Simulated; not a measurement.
# Cu2C2O6, r2SCAN: a self-consistent calculation at fixed positions

Program: an electronic-structure code (development build), plane waves with its own PAW datasets. The cell is a known structure type with other elements put in, at an estimated volume. It was generated, and needn't be a real material.

## Input

Lengths are in Å, energies in eV and positions fractional. Keys for the starting density, mixing and convergence are left out.

```yaml
crystal:
  lattice:
    - [2.40812734, 4.17099594, 0.0]
    - [-2.40812734, 4.17099594, 0.0]
    - [0.0, -2.78066396, 5.27728797]
  atoms:
    - { symbol: Cu, position: [0.0, 0.0, 0.0] }
    - { symbol: Cu, position: [0.5, 0.5, 0.5] }
    - { symbol: C, position: [0.25, 0.25, 0.75] }
    - { symbol: C, position: [0.75, 0.75, 0.25] }
    - { symbol: O, position: [0.5244, 0.9756, 0.75] }
    - { symbol: O, position: [0.25, 0.5244, 0.75] }
    - { symbol: O, position: [0.9756, 0.25, 0.75] }
    - { symbol: O, position: [0.4756, 0.0244, 0.25] }
    - { symbol: O, position: [0.75, 0.4756, 0.25] }
    - { symbol: O, position: [0.0244, 0.75, 0.25] }
kpoints:
  mp_grid: { grid: [5, 5, 4], shift: [0.0, 0.0, 0.0] }
magnetization:
  spin_polarized: false
scf:
  occupations: { method: cold, width: 0.1161 }
  lower_state_search: "off"
hamiltonian:
  pseudopotentials: { kind: paw }
  xc: r2scan
basis:
  ecutwfc: 500
```

## Result

- Free energy: -17171.7638 eV per cell, -1717.1764 eV per atom (its zero depends on the PAW datasets)
- Energy extrapolated to zero smearing: -17171.7623 eV per cell
- Valence electrons: 82
- k-points at the start of the run: 33
- Spin: not polarised

Electrons near each atom are the smooth valence density's integral over a sphere (radii in Å: Cu 1.40, C 1.06, O 0.95). The spheres may overlap, only waves up to 11 Å⁻¹ are summed, and the values aren't ionic charges.

| Atom | Electrons |
|---|---|
| Cu 1 | 18.16 |
| Cu 2 | 18.16 |
| C 3 | 5.52 |
| C 4 | 5.52 |
| O 5 | 5.87 |
| O 6 | 5.87 |
| O 7 | 5.87 |
| O 8 | 5.87 |
| O 9 | 5.87 |
| O 10 | 5.87 |

Long-wave Fourier components of the smooth valence density, as the integral over the cell of the density times exp(-iG·r), in electrons:

| h k l | d, Å | Re | Im |
|---|---|---|---|
| 0 1 -1 | 3.690 | 19.5 | 0.00 |
| 1 0 -1 | 3.690 | 19.5 | 0.00 |
| 1 1 0 | 3.690 | 19.5 | 0.00 |
| 1 1 -2 | 2.871 | 38.0 | 0.00 |
| 0 1 1 | 2.871 | 38.0 | 0.00 |
| 1 0 1 | 2.871 | 38.0 | 0.00 |
| 0 0 2 | 2.639 | -0.48 | 0.00 |
| 1 -1 0 | 2.408 | 19.4 | 0.00 |
| 1 2 -1 | 2.408 | 19.4 | 0.00 |
| 2 1 -1 | 2.408 | 19.4 | 0.00 |
| 1 -1 1 | 2.191 | -15.4 | 0.00 |
| 1 -1 -1 | 2.191 | 15.4 | 0.00 |
| 1 2 0 | 2.191 | -15.4 | 0.00 |
| 1 2 -2 | 2.191 | 15.4 | 0.00 |

This state isn't known to be the ground state.
